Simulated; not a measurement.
# ThN, PBE: a self-consistent calculation at fixed positions

Program: an electronic-structure code (development build), plane waves with its own PAW datasets. The cell is a known structure type with other elements put in, then strained and with its atoms displaced. It was generated, and needn't be a real material.

## Input

Lengths are in Å, energies in eV and positions fractional. Keys for the starting density, mixing and convergence are left out.

```yaml
crystal:
  lattice:
    - [0.001771, 2.567612, 2.564185]
    - [2.560729, 0.00483, 2.561125]
    - [2.548646, 2.552469, 0.016913]
  atoms:
    - { symbol: Th, position: [0.052491, 0.949126, 0.984744] }
    - { symbol: "N", position: [0.520108, 0.491196, 0.485784] }
kpoints:
  mp_grid: { grid: [6, 6, 6], shift: [0.5, 0.0, 0.0] }
magnetization:
  spin_polarized: false
scf:
  occupations: { method: fermi_dirac }
  lower_state_search: "off"
hamiltonian:
  pseudopotentials: { kind: paw }
  xc: pbe
basis:
  ecutwfc: 420
```

## Result

- Free energy: -13620.6814 eV per cell, -6810.3407 eV per atom (its zero depends on the PAW datasets)
- Energy extrapolated to zero smearing: -13620.6651 eV per cell
- Valence electrons: 17
- k-points at the start of the run: 108
- Spin: not polarised

Electrons near each atom are the smooth valence density's integral over a sphere (radii in Å: Th 1.40, N 1.02). The spheres may overlap, only waves up to 11 Å⁻¹ are summed, and the values aren't ionic charges.

| Atom | Electrons |
|---|---|
| Th 1 | 8.72 |
| N 2 | 4.88 |

Long-wave Fourier components of the smooth valence density, as its integral over the cell times exp(-iG·r), in electrons:

| h k l | d, Å | Re | Im |
|---|---|---|---|
| 1 1 1 | 2.959 | 0.30 | 0.26 |
| 1 0 0 | 2.957 | 0.14 | -0.79 |
| 0 1 0 | 2.952 | 0.12 | 0.99 |
| 0 0 1 | 2.933 | 0.27 | 0.05 |
| 1 0 1 | 2.558 | 5.56 | -0.71 |
| 1 1 0 | 2.554 | 5.61 | -0.24 |
| 0 1 1 | 2.554 | 5.37 | 1.48 |
| 2 1 1 | 1.814 | 2.18 | -0.30 |
| 1 2 1 | 1.811 | 2.14 | 0.31 |
| 1 -1 0 | 1.811 | 2.05 | -0.60 |
| 1 1 2 | 1.804 | 2.12 | 0.26 |
| 1 0 -1 | 1.801 | 2.05 | -0.55 |
| 0 1 -1 | 1.800 | 2.12 | 0.04 |
| 2 0 1 | 1.546 | -1.15 | 0.21 |

This state isn't known to be the ground state.
